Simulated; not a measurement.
# ZnAgCl3, PBE: a self-consistent calculation at fixed positions

Program: an electronic-structure code (development build), plane waves with its own PAW datasets. The cell is a known structure type with other elements put in, then strained and with its atoms displaced. It was generated, and needn't be a real material.

## Input

Lengths are in Å, energies in eV and positions fractional. Keys for the starting density, mixing and convergence are left out.

```yaml
crystal:
  lattice:
    - [4.752582, 0.008059, 0.083351]
    - [0.008059, 4.614875, 0.003833]
    - [0.083351, 0.003833, 4.686951]
  atoms:
    - { symbol: Zn, position: [0.466203, 0.437656, 0.479129], spin: 0.2 }
    - { symbol: Ag, position: [0.016683, 0.985323, 0.957053], spin: 0.2 }
    - { symbol: Cl, position: [0.543777, 0.512053, 0.963577], spin: 0.2 }
    - { symbol: Cl, position: [0.00415, 0.442433, 0.505951], spin: 0.2 }
    - { symbol: Cl, position: [0.543185, 0.00382, 0.53267], spin: 0.2 }
kpoints:
  mp_grid: { grid: [4, 4, 4], shift: [0.0, 0.5, 0.0] }
magnetization:
  spin_polarized: true
scf:
  occupations: { method: fermi_dirac, width: 0.0551 }
hamiltonian:
  pseudopotentials: { kind: paw }
  xc: pbe
basis:
  ecutwfc: 420
total_charge: -1.0
```

## Result

- Free energy: -14141.7811 eV per cell, -2828.3562 eV per atom (its zero depends on the PAW datasets)
- Energy extrapolated to zero smearing: -14141.7742 eV per cell
- Valence electrons: 53
- k-points at the start of the run: 32
- Spin: collinear, with every site's spin moment under 0.01 μB

Electrons near each atom are the smooth valence density's integral over a sphere (radii in Å: Zn 1.40, Ag 1.40, Cl 1.28). The spheres may overlap, only waves up to 11 Å⁻¹ are summed, and the values aren't ionic charges.

| Atom | Electrons |
|---|---|
| Zn 1 | 11.84 |
| Ag 2 | 17.92 |
| Cl 3 | 6.34 |
| Cl 4 | 6.37 |
| Cl 5 | 6.44 |

Long-wave Fourier components of the smooth valence density, as its integral over the cell times exp(-iG·r), in electrons:

| h k l | d, Å | Re | Im |
|---|---|---|---|
| 1 0 0 | 4.750 | 1.10 | -1.09 |
| 0 0 1 | 4.685 | 0.08 | 5.38 |
| 0 1 0 | 4.615 | 1.63 | -3.96 |
| 1 0 1 | 3.396 | 17.4 | 3.83 |
| 1 1 0 | 3.316 | 16.9 | 3.36 |
| 1 -1 0 | 3.304 | 18.2 | -2.54 |
| 0 1 1 | 3.290 | 16.2 | 10.7 |
| 0 1 -1 | 3.285 | 17.7 | 1.93 |
| 1 0 -1 | 3.278 | 17.7 | -2.58 |
| 1 1 1 | 2.740 | 14.2 | -3.33 |
| 1 -1 1 | 2.731 | 12.4 | -1.24 |
| 1 1 -1 | 2.674 | 12.3 | -7.68 |
| 1 -1 -1 | 2.671 | 11.2 | -5.14 |
| 2 0 0 | 2.375 | 23.1 | -1.66 |

This state isn't known to be the ground state.
